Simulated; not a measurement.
# Sr7O8, r2SCAN: a self-consistent calculation at fixed positions

Program: an electronic-structure code (development build), plane waves with its own PAW datasets. The cell is a crystal's, with a point defect. It was generated, and needn't be a real material.

## Input

Lengths are in Å, energies in eV and positions fractional. Keys for the starting density, mixing and convergence are left out.

```yaml
crystal:
  lattice:
    - [0.0, 5.21186709, 5.21186709]
    - [5.21186709, 0.0, 5.21186709]
    - [5.21186709, 5.21186709, 0.0]
  atoms:
    - { symbol: Sr, position: [0.0, 0.0, 0.5] }
    - { symbol: Sr, position: [0.0, 0.5, 0.0] }
    - { symbol: Sr, position: [0.0, 0.5, 0.5] }
    - { symbol: Sr, position: [0.5, 0.0, 0.0] }
    - { symbol: Sr, position: [0.5, 0.0, 0.5] }
    - { symbol: Sr, position: [0.5, 0.5, 0.0] }
    - { symbol: Sr, position: [0.5, 0.5, 0.5] }
    - { symbol: O, position: [0.25, 0.25, 0.25] }
    - { symbol: O, position: [0.25, 0.25, 0.75], spin: 0.3333 }
    - { symbol: O, position: [0.25, 0.75, 0.25], spin: 0.3333 }
    - { symbol: O, position: [0.25, 0.75, 0.75], spin: 0.3333 }
    - { symbol: O, position: [0.75, 0.25, 0.25], spin: 0.3333 }
    - { symbol: O, position: [0.75, 0.25, 0.75], spin: 0.3333 }
    - { symbol: O, position: [0.75, 0.75, 0.25], spin: 0.3333 }
    - { symbol: O, position: [0.75, 0.75, 0.75] }
kpoints:
  mp_grid: { grid: [3, 3, 3], shift: [0.0, 0.0, 0.0] }
magnetization:
  spin_polarized: true
scf:
  occupations: { method: gaussian, width: 0.0169 }
hamiltonian:
  pseudopotentials: { kind: paw }
  xc: r2scan
basis:
  ecutwfc: 500
```

## Result

- Free energy: -29452.0832 eV per cell, -1963.4722 eV per atom (its zero depends on the PAW datasets)
- Energy extrapolated to zero smearing: -29452.0821 eV per cell
- Valence electrons: 118
- k-points at the start of the run: 4
- Spin: collinear
- Total spin moment of the cell: about 2.0 μB

Electrons near each atom are the smooth valence density's integral over a sphere (radii in Å: Sr 1.40, O 0.95). The spheres may overlap, only waves up to 11 Å⁻¹ are summed, and the values aren't ionic charges. The spin moments are the program's own, from other spheres that don't overlap.

| Atom | Electrons | Spin moment, μB |
|---|---|---|
| Sr 1 | 8.08 | -0.01 |
| Sr 2 | 8.08 | -0.01 |
| Sr 3 | 8.08 | -0.01 |
| Sr 4 | 8.08 | -0.01 |
| Sr 5 | 8.08 | -0.01 |
| Sr 6 | 8.08 | -0.01 |
| Sr 7 | 8.11 | 0.01 |
| O 8 | 5.65 | 0.00 |
| O 9 | 5.55 | 0.34 |
| O 10 | 5.55 | 0.34 |
| O 11 | 5.55 | 0.34 |
| O 12 | 5.55 | 0.34 |
| O 13 | 5.55 | 0.34 |
| O 14 | 5.55 | 0.34 |
| O 15 | 5.65 | 0.00 |

Long-wave Fourier components of the smooth valence density, as its integral over the cell times exp(-iG·r), in electrons:

| h k l | d, Å | Re | Im |
|---|---|---|---|
| 0 0 1 | 6.018 | -7.73 | 0.00 |
| 0 1 0 | 6.018 | -7.73 | 0.00 |
| 1 0 0 | 6.018 | -7.73 | 0.00 |
| 1 1 1 | 6.018 | -7.73 | 0.00 |
| 0 1 1 | 5.212 | -7.40 | 0.00 |
| 1 0 1 | 5.212 | -7.40 | 0.00 |
| 1 1 0 | 5.212 | -7.40 | 0.00 |
| 0 1 -1 | 3.685 | -5.61 | 0.00 |
| 1 0 -1 | 3.685 | -5.61 | 0.00 |
| 1 1 2 | 3.685 | -5.61 | 0.00 |
| 1 -1 0 | 3.685 | -5.61 | 0.00 |
| 1 2 1 | 3.685 | -5.61 | 0.00 |
| 2 1 1 | 3.685 | -5.61 | 0.00 |
| 0 1 2 | 3.143 | -4.85 | 0.00 |

This state isn't known to be the ground state.
